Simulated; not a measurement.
# Pb2F2Cl2Ca2Al4Ge4, PBE: a self-consistent calculation at fixed positions

Program: an electronic-structure code (development build), plane waves with its own PAW datasets. The cell is a stack of two films. It was generated, and needn't be a real material.

## Input

Lengths are in Å, energies in eV and positions fractional. Keys for the starting density, mixing and convergence are left out.

```yaml
crystal:
  lattice:
    - [4.06553, 0.001553, -0.000882]
    - [-0.002704, -7.081994, -0.003453]
    - [-0.002629, 0.005912, 12.118311]
  atoms:
    - { symbol: Pb, position: [0.610255, 0.670538, 0.083853] }
    - { symbol: Pb, position: [0.129123, 0.255025, 0.249852] }
    - { symbol: F, position: [0.627561, 0.115739, 0.080331] }
    - { symbol: F, position: [0.122604, 0.808191, 0.244568] }
    - { symbol: Cl, position: [0.609268, 0.459901, 0.244474] }
    - { symbol: Cl, position: [0.121053, 0.469858, 0.085496] }
    - { symbol: Ca, position: [0.382257, 0.360058, 0.507882] }
    - { symbol: Ca, position: [0.857912, 0.373393, 0.811712] }
    - { symbol: Al, position: [0.887818, 0.007072, 0.420042] }
    - { symbol: Al, position: [0.35456, 0.996728, 0.713654] }
    - { symbol: Al, position: [0.889408, 0.738672, 0.60979] }
    - { symbol: Al, position: [0.381217, 0.747634, 0.910847] }
    - { symbol: Ge, position: [0.849274, 0.646759, 0.415807] }
    - { symbol: Ge, position: [0.354687, 0.627713, 0.708541] }
    - { symbol: Ge, position: [0.863478, 0.102221, 0.611123] }
    - { symbol: Ge, position: [0.376898, 0.098388, 0.903079] }
kpoints:
  mp_grid: { grid: [5, 3, 2], shift: [0.0, 0.0, 0.5] }
magnetization:
  spin_polarized: false
scf:
  occupations: { method: fermi_dirac }
  lower_state_search: "off"
hamiltonian:
  pseudopotentials: { kind: paw }
  xc: pbe
basis:
  ecutwfc: 420
```

## Result

- Free energy: -50548.2399 eV per cell, -3159.2650 eV per atom (its zero depends on the PAW datasets)
- Energy extrapolated to zero smearing: -50548.1255 eV per cell
- Valence electrons: 144
- k-points at the start of the run: 15
- Spin: not polarised

Electrons near each atom are the smooth valence density's integral over a sphere (radii in Å: Pb 1.40, F 0.96, Cl 1.28, Ca 1.40, Al 1.40, Ge 1.40). The spheres may overlap, only waves up to 11 Å⁻¹ are summed, and the values aren't ionic charges.

| Atom | Electrons |
|---|---|
| Pb 1 | 12.22 |
| Pb 2 | 12.07 |
| F 3 | 6.59 |
| F 4 | 6.60 |
| Cl 5 | 6.48 |
| Cl 6 | 6.45 |
| Ca 7 | 8.47 |
| Ca 8 | 8.44 |
| Al 9 | 1.97 |
| Al 10 | 2.26 |
| Al 11 | 2.27 |
| Al 12 | 2.24 |
| Ge 13 | 12.85 |
| Ge 14 | 13.18 |
| Ge 15 | 13.24 |
| Ge 16 | 12.86 |

Long-wave Fourier components of the smooth valence density, as its integral over the cell times exp(-iG·r), in electrons:

| h k l | d, Å | Re | Im |
|---|---|---|---|
| 0 0 1 | 12.118 | 0.61 | -3.80 |
| 0 1 0 | 7.082 | -13.8 | -6.42 |
| 0 1 -1 | 6.117 | 0.72 | -12.6 |
| 0 1 1 | 6.112 | 9.38 | 7.22 |
| 0 0 2 | 6.059 | -7.41 | -12.2 |
| 0 1 -2 | 4.606 | 5.19 | 0.00 |
| 0 1 2 | 4.602 | 10.1 | -0.09 |
| 1 0 0 | 4.066 | -2.44 | 0.35 |
| 0 0 3 | 4.039 | -2.46 | -0.31 |
| 1 0 -1 | 3.855 | -21.9 | 3.13 |
| 1 0 1 | 3.854 | -14.2 | -17.2 |
| 0 2 0 | 3.541 | -7.54 | -33.5 |
| 1 -1 0 | 3.527 | 6.27 | 3.48 |
| 1 1 0 | 3.525 | -2.11 | -3.87 |

This state isn't known to be the ground state.
